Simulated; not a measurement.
# Se4Nb2K2, r2SCAN +U with spin-orbit coupling: a self-consistent calculation at fixed positions

Program: an electronic-structure code (development build), plane waves with its own PAW datasets. The cell is a known structure type with other elements put in, at an estimated volume. It was generated, and needn't be a real material. It carries a charge of -1 e.

## Input

Lengths are in Å, energies in eV and positions fractional. Keys for the starting density, mixing and convergence are left out.

```yaml
crystal:
  lattice:
    - [0.0, 7.703776, 0.0]
    - [3.336151, -1.925944, 0.0]
    - [-1.110453, 1.925944, -7.490773]
  atoms:
    - { symbol: Se, position: [0.386365, 0.72715, 0.18169] }
    - { symbol: Se, position: [0.886365, 0.72715, 0.18169] }
    - { symbol: Se, position: [0.113635, 0.27285, 0.81831] }
    - { symbol: Se, position: [0.613635, 0.27285, 0.81831] }
    - { symbol: Nb, position: [0.25, 0.0, 0.0], spin: 1, spin_axis: [-0.14212, 0.24648, -0.95867] }
    - { symbol: Nb, position: [0.75, 0.0, 0.0], spin: 1, spin_axis: [-0.14212, 0.24648, -0.95867] }
    - { symbol: K, position: [0.0, 0.5, 0.5] }
    - { symbol: K, position: [0.5, 0.5, 0.5] }
kpoints:
  mp_grid: { grid: [3, 5, 3], shift: [0.0, 0.0, 0.5] }
magnetization:
  noncollinear: true
  spin_orbit: true
scf:
  occupations: { method: gaussian, width: 0.1852 }
hamiltonian:
  pseudopotentials: { kind: paw_fr }
  xc: r2scan
  hubbard:
    projectors: all-electron-ortho-atomic
    sites: [{ species: Nb, l: d, u_eff: 2.9 }]
total_charge: -1
basis:
  ecutwfc: 500
```

## Result

- Free energy: -34092.8776 eV per cell, -4261.6097 eV per atom (its zero depends on the PAW datasets)
- Energy extrapolated to zero smearing: -34092.8775 eV per cell
- Valence electrons: 109
- k-points at the start of the run: 45 (the crystal's symmetry wasn't imposed)
- Spin: spinor wavefunctions
- Total spin moment of the cell: about (-0.7, 1.2, -4.8) μB

Electrons near each atom are the smooth valence density's integral over a sphere (radii in Å: Se 1.40, Nb 1.40, K 1.40). The spheres may overlap, only waves up to 11 Å⁻¹ are summed, and the values aren't ionic charges. The spin moments are the program's own, under a smooth weight round each atom that overlaps its neighbours', so an atom can show some of a neighbour's spin and they needn't add up to the total.

| Atom | Electrons | Spin moment (x, y, z), μB |
|---|---|---|
| Se 1 | 15.40 | -0.01, 0.01, -0.06 |
| Se 2 | 15.40 | -0.01, 0.01, -0.06 |
| Se 3 | 15.40 | -0.01, 0.01, -0.06 |
| Se 4 | 15.40 | -0.01, 0.01, -0.06 |
| Nb 5 | 11.56 | -0.24, 0.42, -1.62 |
| Nb 6 | 11.40 | -0.19, 0.32, -1.26 |
| K 7 | 7.86 | 0.00, 0.00, -0.01 |
| K 8 | 7.86 | 0.00, 0.00, -0.01 |

Eigenvalues of the Hubbard occupation matrices (spin and orbital together):

- Nb 5 4d: 0.08 0.08 0.08 0.27 0.27 0.32 0.34 0.92 0.96 0.97
- Nb 6 4d: 0.09 0.10 0.12 0.21 0.32 0.33 0.39 0.44 0.98 0.98

Long-wave Fourier components of the smooth valence density, as the integral over the cell of the density times exp(-iG·r), in electrons:

| h k l | d, Å | Re | Im |
|---|---|---|---|
| 0 0 1 | 7.491 | 32.2 | 0.00 |
| 1 0 0 | 6.599 | 0.00 | -0.10 |
| 1 0 1 | 5.358 | 0.00 | -0.08 |
| 1 0 -1 | 4.626 | 0.00 | -0.13 |
| 0 0 2 | 3.745 | -4.23 | 0.00 |
| 1 -1 0 | 3.731 | 0.00 | -0.11 |
| 1 -1 1 | 3.731 | 0.00 | -0.08 |
| 1 0 2 | 3.485 | 0.00 | -0.15 |
| 0 1 0 | 3.300 | -2.58 | 0.00 |
| 2 0 0 | 3.300 | 2.47 | 0.00 |
| 2 -1 1 | 3.300 | 2.45 | 0.00 |
| 2 0 1 | 3.198 | 18.7 | 0.00 |
| 2 -1 0 | 3.198 | 18.6 | 0.00 |
| 0 1 -1 | 3.198 | -18.7 | 0.00 |

This state isn't known to be the ground state.
